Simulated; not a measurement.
# Ti4O6, revPBE: a self-consistent calculation at fixed positions

Program: an electronic-structure code (development build), plane waves with its own PAW datasets. The cell is strained, with displaced atoms. It was generated, and needn't be a real material.

## Input

Lengths are in Å, energies in eV and positions fractional. Keys for the starting density, mixing and convergence are left out.

```yaml
crystal:
  lattice:
    - [5.40487509, 0.0038365, 0.0034131]
    - [2.96035613, 4.52651534, 0.00181414]
    - [2.96095276, 1.60206279, 4.22545878]
  atoms:
    - { symbol: Ti, position: [0.1022957, 0.09889588, 0.10379422], spin: 1.0 }
    - { symbol: Ti, position: [0.39608256, 0.39645562, 0.40823544], spin: 1.0 }
    - { symbol: Ti, position: [0.90949417, 0.89732493, 0.89348404], spin: 1.0 }
    - { symbol: Ti, position: [0.59536647, 0.60085931, 0.60045332], spin: 1.0 }
    - { symbol: O, position: [0.69837258, 0.79972384, 0.25283381] }
    - { symbol: O, position: [0.25982687, 0.6867976, 0.80392593] }
    - { symbol: O, position: [0.78737837, 0.24659744, 0.70957664] }
    - { symbol: O, position: [0.29981938, 0.2007526, 0.75582602] }
    - { symbol: O, position: [0.74708119, 0.28756348, 0.21239037] }
    - { symbol: O, position: [0.19507786, 0.74746289, 0.30267965] }
kpoints:
  mp_grid: { grid: [4, 4, 4], shift: [0.0, 0.0, 0.0] }
magnetization:
  spin_polarized: true
scf:
  occupations: { method: tetrahedron }
hamiltonian:
  pseudopotentials: { kind: paw }
  xc: revpbe
basis:
  ecutwfc: 420
```

## Result

- Free energy: -13403.9054 eV per cell, -1340.3905 eV per atom (its zero depends on the PAW datasets)
- Valence electrons: 84
- k-points at the start of the run: 36
- Spin: collinear, with every site's spin moment under 0.01 μB

Electrons near each atom are the smooth valence density's integral over a sphere (radii in Å: Ti 1.40, O 0.95). The spheres may overlap, only waves up to 11 Å⁻¹ are summed, and the values aren't ionic charges.

| Atom | Electrons |
|---|---|
| Ti 1 | 15.73 |
| Ti 2 | 15.79 |
| Ti 3 | 15.49 |
| Ti 4 | 16.05 |
| O 5 | 6.36 |
| O 6 | 6.50 |
| O 7 | 6.41 |
| O 8 | 6.47 |
| O 9 | 6.39 |
| O 10 | 6.39 |

Long-wave Fourier components of the smooth valence density, as its integral over the cell times exp(-iG·r), in electrons:

| h k l | d, Å | Re | Im |
|---|---|---|---|
| 1 1 1 | 4.519 | -0.59 | 0.14 |
| 0 1 0 | 4.231 | 0.07 | -0.22 |
| 1 0 0 | 4.227 | -0.52 | -0.76 |
| 0 0 1 | 4.224 | -0.57 | 0.46 |
| 1 0 1 | 3.720 | 19.9 | -1.23 |
| 0 1 1 | 3.720 | 19.4 | -0.78 |
| 1 1 0 | 3.719 | 19.9 | 1.28 |
| 1 2 1 | 2.698 | -29.5 | -0.19 |
| 2 1 1 | 2.696 | -29.1 | -0.53 |
| 1 1 2 | 2.695 | -29.4 | 0.24 |
| 1 -1 0 | 2.571 | 17.4 | 0.15 |
| 0 1 -1 | 2.569 | 17.3 | 0.75 |
| 1 0 -1 | 2.567 | 17.3 | 0.26 |
| 1 2 2 | 2.316 | 0.04 | -0.30 |

This state isn't known to be the ground state.
